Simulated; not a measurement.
# Ir4Sb4Mo4, a composed functional: a self-consistent calculation at fixed positions

Program: an electronic-structure code (development build), plane waves with its own PAW datasets. The cell is a known structure type with other elements put in, at an estimated volume. It was generated, and needn't be a real material.

## Input

Lengths are in Å, energies in eV and positions fractional. Keys for the starting density, mixing and convergence are left out.

```yaml
crystal:
  lattice:
    - [5.86607, 0.0, 0.0]
    - [0.0, 5.86607, 0.0]
    - [0.0, 0.0, 5.86607]
  atoms:
    - { symbol: Ir, position: [0.9933, 0.2612, 0.0022] }
    - { symbol: Ir, position: [0.0067, 0.7388, 0.5022] }
    - { symbol: Ir, position: [0.5067, 0.2612, 0.5022] }
    - { symbol: Ir, position: [0.4933, 0.7388, 0.0022] }
    - { symbol: Sb, position: [0.3776, 0.6276, 0.3776] }
    - { symbol: Sb, position: [0.6224, 0.3724, 0.8776] }
    - { symbol: Sb, position: [0.1224, 0.6276, 0.8776] }
    - { symbol: Sb, position: [0.8776, 0.3724, 0.3776] }
    - { symbol: Mo, position: [0.6224, 0.8724, 0.6224] }
    - { symbol: Mo, position: [0.3776, 0.1276, 0.1224] }
    - { symbol: Mo, position: [0.8776, 0.8724, 0.1224] }
    - { symbol: Mo, position: [0.1224, 0.1276, 0.6224] }
kpoints:
  mp_grid: { grid: [3, 3, 3], shift: [0.5, 0.5, 0.5] }
magnetization:
  spin_polarized: false
scf:
  occupations: { method: methfessel_paxton, width: 0.0278 }
  lower_state_search: "off"
hamiltonian:
  pseudopotentials: { kind: paw }
  xc: { exchange: r2scan, correlation: pbesol }
basis:
  ecutwfc: 500
```

## Result

- Free energy: -93768.2010 eV per cell, -7814.0167 eV per atom (its zero depends on the PAW datasets)
- Energy extrapolated to zero smearing: -93768.2012 eV per cell
- Valence electrons: 184
- k-points at the start of the run: 8
- Spin: not polarised

Electrons near each atom are the smooth valence density's integral over a sphere (radii in Å: Ir 1.40, Sb 1.40, Mo 1.40). The spheres may overlap, only waves up to 11 Å⁻¹ are summed, and the values aren't ionic charges.

| Atom | Electrons |
|---|---|
| Ir 1 | 16.92 |
| Ir 2 | 16.92 |
| Ir 3 | 16.92 |
| Ir 4 | 16.92 |
| Sb 5 | 13.91 |
| Sb 6 | 13.91 |
| Sb 7 | 13.91 |
| Sb 8 | 13.91 |
| Mo 9 | 12.93 |
| Mo 10 | 12.93 |
| Mo 11 | 12.93 |
| Mo 12 | 12.93 |

Long-wave Fourier components of the smooth valence density, as its integral over the cell times exp(-iG·r), in electrons:

| h k l | d, Å | Re | Im |
|---|---|---|---|
| 0 1 0 | 5.866 | -6.83 | 0.00 |
| 1 1 0 | 4.148 | 4.19 | 0.00 |
| 1 -1 0 | 4.148 | -4.19 | 0.00 |
| 1 1 1 | 3.387 | -2.17 | -17.1 |
| 1 1 -1 | 3.387 | 2.17 | -17.1 |
| 1 -1 1 | 3.387 | 2.17 | 17.1 |
| 1 -1 -1 | 3.387 | -2.17 | 17.1 |
| 0 0 2 | 2.933 | 41.7 | 3.68 |
| 0 2 0 | 2.933 | -41.3 | 0.00 |
| 2 0 0 | 2.933 | 41.5 | 0.00 |
| 0 1 2 | 2.623 | -2.55 | -40.3 |
| 0 1 -2 | 2.623 | -2.55 | 40.3 |
| 1 2 0 | 2.623 | -40.6 | 0.00 |
| 1 -2 0 | 2.623 | 40.6 | 0.00 |

This state isn't known to be the ground state.
